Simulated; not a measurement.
# Nb6Ga4, a composed functional: a self-consistent calculation at fixed positions

Program: an electronic-structure code (development build), plane waves with its own PAW datasets. The cell matches entry 1523839 of the Crystallography Open Database, at 1.044 times its volume per atom.

## Input

Lengths are in Å, energies in eV and positions fractional. Keys for the starting density, mixing and convergence are left out.

```yaml
crystal:
  lattice:
    - [7.0231072, 0.0, 0.0]
    - [0.0, 7.0231072, 0.0]
    - [0.0, 0.0, 3.55112326]
  atoms:
    - { symbol: Nb, position: [0.18, 0.68, 0.5] }
    - { symbol: Nb, position: [0.32, 0.18, 0.5] }
    - { symbol: Nb, position: [0.82, 0.32, 0.5] }
    - { symbol: Nb, position: [0.68, 0.82, 0.5] }
    - { symbol: Ga, position: [0.38, 0.88, 0.0] }
    - { symbol: Ga, position: [0.12, 0.38, 0.0] }
    - { symbol: Ga, position: [0.62, 0.12, 0.0] }
    - { symbol: Ga, position: [0.88, 0.62, 0.0] }
    - { symbol: Nb, position: [0.0, 0.0, 0.0] }
    - { symbol: Nb, position: [0.5, 0.5, 0.0] }
kpoints:
  mp_grid: { grid: [3, 3, 5], shift: [0.0, 0.0, 0.5] }
magnetization:
  spin_polarized: false
scf:
  occupations: { method: fermi_dirac }
  lower_state_search: "off"
hamiltonian:
  pseudopotentials: { kind: paw }
  xc:
    exchange: { pbe: { weight: 1.0, kappa: 0.825, mu: 0.1397 } }
    correlation: lda
basis:
  ecutwfc: 420
```

## Result

- Free energy: -42390.8897 eV per cell, -4239.0890 eV per atom (its zero depends on the PAW datasets)
- Energy extrapolated to zero smearing: -42390.8129 eV per cell
- Valence electrons: 130
- k-points at the start of the run: 9
- Spin: not polarised

Electrons near each atom are the smooth valence density's integral over a sphere (radii in Å: Nb 1.40, Ga 1.40). The spheres may overlap, only waves up to 11 Å⁻¹ are summed, and the values aren't ionic charges.

| Atom | Electrons |
|---|---|
| Nb 1 | 11.25 |
| Nb 2 | 11.25 |
| Nb 3 | 11.25 |
| Nb 4 | 11.25 |
| Ga 5 | 12.59 |
| Ga 6 | 12.59 |
| Ga 7 | 12.59 |
| Ga 8 | 12.59 |
| Nb 9 | 11.18 |
| Nb 10 | 11.18 |

Long-wave Fourier components of the smooth valence density, as its integral over the cell times exp(-iG·r), in electrons:

| h k l | d, Å | Re | Im |
|---|---|---|---|
| 1 1 0 | 4.966 | -10.9 | 0.00 |
| 1 -1 0 | 4.966 | -10.9 | 0.00 |
| 0 0 1 | 3.551 | 23.6 | 0.00 |
| 0 2 0 | 3.512 | -1.91 | 0.00 |
| 2 0 0 | 3.512 | -1.91 | 0.00 |
| 1 2 0 | 3.141 | 5.73 | 0.00 |
| 1 -2 0 | 3.141 | -5.73 | 0.00 |
| 2 1 0 | 3.141 | -5.73 | 0.00 |
| 2 -1 0 | 3.141 | 5.73 | 0.00 |
| 1 1 1 | 2.889 | -1.39 | 0.00 |
| 1 1 -1 | 2.889 | -1.39 | 0.00 |
| 1 -1 1 | 2.889 | -1.39 | 0.00 |
| 1 -1 -1 | 2.889 | -1.39 | 0.00 |
| 0 2 1 | 2.497 | 26.2 | 0.00 |

This state isn't known to be the ground state.
